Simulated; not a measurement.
# V2Cu2Li2O8, r2SCAN: a self-consistent calculation at fixed positions

Program: an electronic-structure code (development build), plane waves with its own PAW datasets. The cell matches entry 1007051 of the Crystallography Open Database, at 1.018 times its volume per atom.

## Input

Lengths are in Å, energies in eV and positions fractional. Keys for the starting density, mixing and convergence are left out.

```yaml
crystal:
  lattice:
    - [0.0, 5.845613, 0.0]
    - [5.686645, 0.0, 0.0]
    - [2.843322, 2.922807, -4.401817]
  atoms:
    - { symbol: V, position: [0.637, 0.387, 0.226] }
    - { symbol: V, position: [0.363, 0.613, 0.774] }
    - { symbol: Cu, position: [0.0, 0.0, 0.0] }
    - { symbol: Cu, position: [0.5, 0.0, 0.0] }
    - { symbol: Li, position: [0.0, 0.0, 0.5] }
    - { symbol: Li, position: [0.0, 0.5, 0.5] }
    - { symbol: O, position: [0.285, 0.275, 0.45] }
    - { symbol: O, position: [0.765, 0.275, 0.45] }
    - { symbol: O, position: [0.715, 0.725, 0.55] }
    - { symbol: O, position: [0.235, 0.725, 0.55] }
    - { symbol: O, position: [0.25, 0.23, 0.0] }
    - { symbol: O, position: [0.25, 0.77, 0.0] }
    - { symbol: O, position: [0.75, 0.23, 0.0] }
    - { symbol: O, position: [0.75, 0.77, 0.0] }
kpoints:
  mp_grid: { grid: [4, 4, 4], shift: [0.0, 0.0, 0.0] }
magnetization:
  spin_polarized: false
scf:
  occupations: { method: fermi_dirac }
  lower_state_search: "off"
hamiltonian:
  pseudopotentials: { kind: paw }
  xc: r2scan
basis:
  ecutwfc: 500
```

## Result

- Free energy: -24062.2974 eV per cell, -1718.7355 eV per atom (its zero depends on the PAW datasets)
- Energy extrapolated to zero smearing: -24062.1955 eV per cell
- Valence electrons: 118
- k-points at the start of the run: 18
- Spin: not polarised

Electrons near each atom are the smooth valence density's integral over a sphere (radii in Å: V 1.40, Cu 1.40, Li 1.40, O 0.95). The spheres may overlap, only waves up to 11 Å⁻¹ are summed, and the values aren't ionic charges.

| Atom | Electrons |
|---|---|
| V 1 | 14.04 |
| V 2 | 14.04 |
| Cu 3 | 18.93 |
| Cu 4 | 18.93 |
| Li 5 | 3.19 |
| Li 6 | 3.19 |
| O 7 | 5.70 |
| O 8 | 5.70 |
| O 9 | 5.70 |
| O 10 | 5.70 |
| O 11 | 5.73 |
| O 12 | 5.73 |
| O 13 | 5.73 |
| O 14 | 5.73 |

Long-wave Fourier components of the smooth valence density, as its integral over the cell times exp(-iG·r), in electrons:

| h k l | d, Å | Re | Im |
|---|---|---|---|
| 1 0 1 | 4.870 | 10.3 | 0.00 |
| 1 0 0 | 4.870 | -10.3 | 0.00 |
| 0 1 0 | 4.777 | 17.1 | 0.00 |
| 0 1 1 | 4.777 | 17.1 | 0.00 |
| 0 0 1 | 4.402 | 32.2 | 0.00 |
| 1 -1 1 | 2.991 | -16.3 | 0.00 |
| 1 1 0 | 2.991 | 16.3 | 0.00 |
| 1 1 2 | 2.991 | -16.3 | 0.00 |
| 1 -1 -1 | 2.991 | 16.3 | 0.00 |
| 2 0 1 | 2.923 | 8.92 | 0.00 |
| 0 2 1 | 2.843 | 40.8 | 0.00 |
| 1 0 2 | 2.623 | 15.0 | 0.00 |
| 1 0 -1 | 2.623 | -15.0 | 0.00 |
| 0 1 2 | 2.608 | 44.3 | 0.00 |

This state isn't known to be the ground state.
